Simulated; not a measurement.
# N3Ca3C, a composed functional: a self-consistent calculation at fixed positions

Program: an electronic-structure code (development build), plane waves with its own PAW datasets. The cell is a known structure type with other elements put in, then strained and with its atoms displaced. It was generated, and needn't be a real material.

## Input

Lengths are in Å, energies in eV and positions fractional. Keys for the starting density, mixing and convergence are left out.

```yaml
crystal:
  lattice:
    - [3.541602, -0.020261, 0.026799]
    - [-0.020261, 3.623298, 0.01374]
    - [0.062014, 0.031795, 8.260097]
  atoms:
    - { symbol: "N", position: [0.029051, 0.006196, 0.350993] }
    - { symbol: "N", position: [0.951895, 0.014213, 0.671094] }
    - { symbol: Ca, position: [0.56238, 0.488713, 0.282586] }
    - { symbol: Ca, position: [0.471473, 0.534496, 0.731213] }
    - { symbol: "N", position: [0.5113, 0.472113, 0.996102] }
    - { symbol: Ca, position: [0.017944, 0.963881, 0.99958] }
    - { symbol: C, position: [0.01274, 0.981311, 0.497628] }
kpoints:
  mp_grid: { grid: [3, 3, 1], shift: [0, 0, 0] }
magnetization:
  spin_polarized: false
scf:
  occupations: { method: fermi_dirac }
hamiltonian:
  pseudopotentials: { kind: paw }
  xc:
    exchange: pbe
    correlation: pbe
    exx: { coeff: 0.479, omega: 0.152 }
basis:
  ecutwfc: 420
```

## Result

The hybrid ran on the mesh above. Its free energy and density were then corrected to a 5×5×2 mesh, by adding the change that a PBE run showed between the two meshes.

- Free energy: -6860.5108 eV per cell, -980.0730 eV per atom (its zero depends on the PAW datasets)
- Valence electrons: 49
- k-points at the start of the run: 5
- Spin: not polarised

Electrons near each atom are the smooth valence density's integral over a sphere (radii in Å: N 1.02, Ca 1.40, C 1.06). The spheres may overlap, only waves up to 11 Å⁻¹ are summed, and the values aren't ionic charges.

| Atom | Electrons |
|---|---|
| N 1 | 5.40 |
| N 2 | 4.98 |
| Ca 3 | 8.52 |
| Ca 4 | 8.63 |
| N 5 | 4.81 |
| Ca 6 | 8.51 |
| C 7 | 4.70 |

Long-wave Fourier components of the smooth valence density, as its integral over the cell times exp(-iG·r), in electrons:

| h k l | d, Å | Re | Im |
|---|---|---|---|
| 0 0 1 | 8.259 | 2.35 | 0.66 |
| 0 0 2 | 4.130 | -2.46 | 1.85 |
| 0 1 0 | 3.623 | -0.27 | 1.48 |
| 1 0 0 | 3.541 | 0.03 | 1.11 |
| 0 1 1 | 3.327 | -3.88 | 0.72 |
| 0 1 -1 | 3.308 | -0.77 | 0.34 |
| 1 0 1 | 3.273 | -0.42 | -1.07 |
| 1 0 -1 | 3.237 | -3.96 | -0.28 |
| 0 0 3 | 2.753 | 17.9 | -1.82 |
| 0 1 2 | 2.734 | 11.0 | -0.20 |
| 0 1 -2 | 2.713 | 10.3 | 0.83 |
| 1 0 2 | 2.708 | 10.7 | -2.04 |
| 1 0 -2 | 2.668 | 9.98 | -1.47 |
| 1 -1 0 | 2.547 | 23.6 | -2.25 |

This state isn't known to be the ground state.
